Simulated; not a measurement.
# Na2C2O6, a composed functional: a self-consistent calculation at fixed positions

Program: an electronic-structure code (development build), plane waves with its own PAW datasets. The cell is a known structure type with other elements put in, then strained and with its atoms displaced. It was generated, and needn't be a real material.

## Input

Lengths are in Å, energies in eV and positions fractional. Keys for the starting density, mixing and convergence are left out.

```yaml
crystal:
  lattice:
    - [2.514976, 4.268558, 0.007686]
    - [-2.507153, 4.264042, -0.011992]
    - [0.019644, -2.847012, 5.688765]
  atoms:
    - { symbol: Na, position: [0.00467, 0.006851, 0.019541] }
    - { symbol: Na, position: [0.499545, 0.486964, 0.493652] }
    - { symbol: C, position: [0.22754, 0.243711, 0.740286] }
    - { symbol: C, position: [0.754171, 0.746208, 0.259176] }
    - { symbol: O, position: [0.504801, 0.978533, 0.737959] }
    - { symbol: O, position: [0.259817, 0.481548, 0.746269] }
    - { symbol: O, position: [0.001037, 0.248625, 0.744851] }
    - { symbol: O, position: [0.496274, 0.998806, 0.246682] }
    - { symbol: O, position: [0.750272, 0.499345, 0.253284] }
    - { symbol: O, position: [0.985379, 0.735893, 0.238908] }
kpoints:
  mp_grid: { grid: [4, 4, 3], shift: [0.5, 0.5, 0.0] }
magnetization:
  spin_polarized: false
scf:
  occupations: { method: fermi_dirac }
  lower_state_search: "off"
hamiltonian:
  pseudopotentials: { kind: paw }
  xc:
    exchange: { pbe: { weight: 1.0, kappa: 0.535, mu: 0.1746 } }
    correlation: pbe
basis:
  ecutwfc: 420
```

## Result

- Free energy: -6828.2067 eV per cell, -682.8207 eV per atom (its zero depends on the PAW datasets)
- Energy extrapolated to zero smearing: -6828.0930 eV per cell
- Valence electrons: 62
- k-points at the start of the run: 24
- Spin: not polarised

Electrons near each atom are the smooth valence density's integral over a sphere (radii in Å: Na 1.40, C 1.06, O 0.95). The spheres may overlap, only waves up to 11 Å⁻¹ are summed, and the values aren't ionic charges.

| Atom | Electrons |
|---|---|
| Na 1 | 8.37 |
| Na 2 | 8.41 |
| C 3 | 6.66 |
| C 4 | 6.79 |
| O 5 | 5.72 |
| O 6 | 5.90 |
| O 7 | 6.15 |
| O 8 | 5.86 |
| O 9 | 5.97 |
| O 10 | 6.05 |

Long-wave Fourier components of the smooth valence density, as its integral over the cell times exp(-iG·r), in electrons:

| h k l | d, Å | Re | Im |
|---|---|---|---|
| 0 0 1 | 5.687 | -0.78 | -1.31 |
| 1 0 0 | 4.205 | 0.07 | 0.28 |
| 0 1 0 | 4.185 | -0.37 | -0.83 |
| 1 1 -1 | 4.140 | -0.24 | -0.11 |
| 0 1 -1 | 3.869 | -0.52 | 0.76 |
| 1 0 -1 | 3.852 | -0.28 | 0.43 |
| 1 1 0 | 3.814 | -1.61 | -1.14 |
| 1 0 1 | 3.049 | 26.9 | -0.65 |
| 0 1 1 | 3.026 | 26.0 | 0.67 |
| 1 1 -2 | 3.018 | 26.4 | 1.30 |
| 0 0 2 | 2.844 | -16.5 | -2.80 |
| 0 1 -2 | 2.688 | 0.30 | 1.99 |
| 1 0 -2 | 2.672 | 0.40 | 1.51 |
| 1 1 1 | 2.663 | 0.91 | -0.97 |

This state isn't known to be the ground state.
